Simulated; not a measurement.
# P2Ni6, PBE: a self-consistent calculation at fixed positions

Program: an electronic-structure code (development build), plane waves with its own PAW datasets. The cell is a known structure type with other elements put in, then strained and with its atoms displaced. It was generated, and needn't be a real material.

## Input

Lengths are in Å, energies in eV and positions fractional. Keys for the starting density, mixing and convergence are left out.

```yaml
crystal:
  lattice:
    - [4.746108, 0.017829, 0.010814]
    - [0.017829, 4.730502, 0.012789]
    - [0.010814, 0.012789, 4.753669]
  atoms:
    - { symbol: P, position: [0.98502, 0.946277, 0.993556] }
    - { symbol: P, position: [0.512665, 0.494324, 0.488272] }
    - { symbol: Ni, position: [0.248963, 0.98619, 0.514171] }
    - { symbol: Ni, position: [0.501086, 0.727822, 0.014202] }
    - { symbol: Ni, position: [0.729618, 0.973406, 0.510614] }
    - { symbol: Ni, position: [0.472256, 0.25672, 0.022659] }
    - { symbol: Ni, position: [0.968231, 0.480607, 0.742846] }
    - { symbol: Ni, position: [0.996044, 0.466214, 0.216886] }
kpoints:
  mp_grid: { grid: [4, 4, 4], shift: [0.0, 0.5, 0.5] }
magnetization:
  spin_polarized: false
scf:
  occupations: { method: fermi_dirac }
  lower_state_search: "off"
hamiltonian:
  pseudopotentials: { kind: paw }
  xc: pbe
basis:
  ecutwfc: 420
```

## Result

- Free energy: -36549.1363 eV per cell, -4568.6420 eV per atom (its zero depends on the PAW datasets)
- Energy extrapolated to zero smearing: -36548.9411 eV per cell
- Valence electrons: 118
- k-points at the start of the run: 32
- Spin: not polarised

Electrons near each atom are the smooth valence density's integral over a sphere (radii in Å: P 1.39, Ni 1.38). The spheres may overlap, only waves up to 11 Å⁻¹ are summed, and the values aren't ionic charges.

| Atom | Electrons |
|---|---|
| P 1 | 4.43 |
| P 2 | 4.48 |
| Ni 3 | 17.48 |
| Ni 4 | 17.60 |
| Ni 5 | 17.55 |
| Ni 6 | 17.55 |
| Ni 7 | 17.56 |
| Ni 8 | 17.58 |

Long-wave Fourier components of the smooth valence density, as its integral over the cell times exp(-iG·r), in electrons:

| h k l | d, Å | Re | Im |
|---|---|---|---|
| 0 0 1 | 4.754 | 2.46 | -0.99 |
| 1 0 0 | 4.746 | -2.02 | 1.34 |
| 0 1 0 | 4.730 | -2.88 | -0.43 |
| 1 0 1 | 3.366 | -22.4 | 1.15 |
| 1 1 0 | 3.363 | -26.3 | -7.64 |
| 0 1 1 | 3.362 | -31.3 | -1.21 |
| 1 0 -1 | 3.351 | -17.4 | -5.72 |
| 0 1 -1 | 3.344 | -26.7 | -5.63 |
| 1 -1 0 | 3.338 | -19.5 | 1.00 |
| 1 1 1 | 2.755 | 2.52 | 0.53 |
| 1 1 -1 | 2.736 | -1.68 | 0.65 |
| 1 -1 -1 | 2.732 | 0.09 | 1.69 |
| 1 -1 1 | 2.731 | 6.12 | -0.56 |
| 0 0 2 | 2.377 | 25.6 | -14.9 |

This state isn't known to be the ground state.
